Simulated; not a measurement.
# DyPd3B, a composed functional: a self-consistent calculation at fixed positions

Program: an electronic-structure code (development build), plane waves with its own PAW datasets. The cell is a slab in vacuum. It was generated, and needn't be a real material.

## Input

Lengths are in Å, energies in eV and positions fractional. Keys for the starting density, mixing and convergence are left out.

```yaml
crystal:
  lattice:
    - [5.854392, 0.0, 0.0]
    - [0.03948, -4.158496, 0.0]
    - [0.0, 0.0, 18.69814721]
  atoms:
    - { symbol: Dy, position: [0.131372, 0.081911, 0.46107547], spin: 5.0 }
    - { symbol: Pd, position: [0.870695, 0.469992, 0.53286933], spin: 1.0 }
    - { symbol: Pd, position: [0.616957, 0.00457, 0.4545905], spin: 1.0 }
    - { symbol: Pd, position: [0.382269, 0.414828, 0.54540951], spin: 1.0 }
    - { symbol: B, position: [0.612676, 0.488084, 0.46978085], spin: 0.0 }
kpoints:
  mp_grid: { grid: [3, 4, 1], shift: [0.0, 0.5, 0.0] }
magnetization:
  spin_polarized: true
scf:
  occupations: { method: fermi_dirac }
hamiltonian:
  pseudopotentials: { kind: paw }
  xc: { exchange: r2scan, correlation: pbe }
efield:
  axis: 3
  dipole_correction: true
basis:
  ecutwfc: 500
```

## Result

- Free energy: -31726.3035 eV per cell, -6345.2607 eV per atom (its zero depends on the PAW datasets)
- Energy extrapolated to zero smearing: -31726.2408 eV per cell
- Valence electrons: 77
- k-points at the start of the run: 6
- Spin: collinear
- Total spin moment of the cell: about 4.8 μB

Electrons near each atom are the smooth valence density's integral over a sphere (radii in Å: Dy 1.40, Pd 1.40, B 1.15). The spheres may overlap, only waves up to 11 Å⁻¹ are summed, and the values aren't ionic charges. The spin moments are the program's own, from other spheres that don't overlap.

| Atom | Electrons | Spin moment, μB |
|---|---|---|
| Dy 1 | 17.88 | 4.61 |
| Pd 2 | 17.46 | -0.01 |
| Pd 3 | 17.48 | -0.01 |
| Pd 4 | 17.40 | -0.01 |
| B 5 | 3.19 | -0.01 |

Long-wave Fourier components of the smooth valence density, as its integral over the cell times exp(-iG·r), in electrons:

| h k l | d, Å | Re | Im |
|---|---|---|---|
| 0 0 1 | 18.698 | -73.5 | -1.64 |
| 0 0 2 | 9.349 | 63.7 | 2.92 |
| 0 0 3 | 6.233 | -49.6 | -3.64 |
| 1 0 0 | 5.854 | -3.03 | 0.67 |
| 1 0 1 | 5.587 | 3.54 | -0.75 |
| 1 0 -1 | 5.587 | 1.52 | -0.65 |
| 1 0 2 | 4.962 | -2.86 | 0.95 |
| 1 0 -2 | 4.962 | 0.51 | 0.67 |
| 0 0 4 | 4.675 | 33.3 | 3.78 |
| 1 0 3 | 4.267 | 1.11 | -1.27 |
| 1 0 -3 | 4.267 | -2.47 | -0.75 |
| 0 1 0 | 4.159 | -0.67 | -17.9 |
| 0 1 1 | 4.059 | 1.43 | 4.32 |
| 0 1 -1 | 4.059 | 0.16 | 30.0 |

This state isn't known to be the ground state. An open f shell has many self-consistent states, and a run often ends in a higher one.
